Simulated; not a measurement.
# Al4W2, PBE: a self-consistent calculation at fixed positions

Program: an electronic-structure code (development build), plane waves with its own PAW datasets. The cell is a known structure type with other elements put in, at an estimated volume. It was generated, and needn't be a real material.

## Input

Lengths are in Å, energies in eV and positions fractional. Keys for the starting density, mixing and convergence are left out.

```yaml
crystal:
  lattice:
    - [0.0, 3.924811, 3.924811]
    - [3.924811, 0.0, 3.924811]
    - [3.924811, 3.924811, 0.0]
  atoms:
    - { symbol: Al, position: [0.625, 0.625, 0.625] }
    - { symbol: Al, position: [0.125, 0.625, 0.625] }
    - { symbol: Al, position: [0.625, 0.625, 0.125] }
    - { symbol: Al, position: [0.625, 0.125, 0.625] }
    - { symbol: W, position: [0.0, 0.0, 0.0], spin: 1.0 }
    - { symbol: W, position: [0.25, 0.25, 0.25], spin: 1.0 }
kpoints:
  mp_grid: { grid: [4, 4, 4], shift: [0.0, 0.0, 0.0] }
magnetization:
  spin_polarized: true
scf:
  occupations: { method: fermi_dirac }
hamiltonian:
  pseudopotentials: { kind: paw }
  xc: pbe
basis:
  ecutwfc: 420
```

## Result

- Free energy: -22915.2695 eV per cell, -3819.2116 eV per atom (its zero depends on the PAW datasets)
- Energy extrapolated to zero smearing: -22915.1826 eV per cell
- Valence electrons: 40
- k-points at the start of the run: 8
- Spin: collinear, with every site's spin moment under 0.01 μB

Electrons near each atom are the smooth valence density's integral over a sphere (radii in Å: Al 1.40, W 1.40). The spheres may overlap, only waves up to 11 Å⁻¹ are summed, and the values aren't ionic charges.

| Atom | Electrons |
|---|---|
| Al 1 | 1.99 |
| Al 2 | 1.99 |
| Al 3 | 1.99 |
| Al 4 | 1.99 |
| W 5 | 11.85 |
| W 6 | 11.85 |

Long-wave Fourier components of the smooth valence density, as its integral over the cell times exp(-iG·r), in electrons:

| h k l | d, Å | Re | Im |
|---|---|---|---|
| 0 0 1 | 4.532 | 8.24 | -8.24 |
| 0 1 0 | 4.532 | 8.24 | -8.24 |
| 1 0 0 | 4.532 | 8.24 | -8.24 |
| 1 1 1 | 4.532 | 8.24 | 8.24 |
| 0 1 -1 | 2.775 | 13.1 | 0.00 |
| 1 0 -1 | 2.775 | 13.1 | 0.00 |
| 1 1 2 | 2.775 | 13.1 | 0.00 |
| 1 -1 0 | 2.775 | 13.1 | 0.00 |
| 1 2 1 | 2.775 | 13.1 | 0.00 |
| 2 1 1 | 2.775 | 13.1 | 0.00 |
| 0 1 2 | 2.367 | 5.18 | 5.18 |
| 0 2 1 | 2.367 | 5.18 | 5.18 |
| 1 0 2 | 2.367 | 5.18 | 5.18 |
| 1 1 -1 | 2.367 | 5.18 | -5.18 |

This state isn't known to be the ground state.
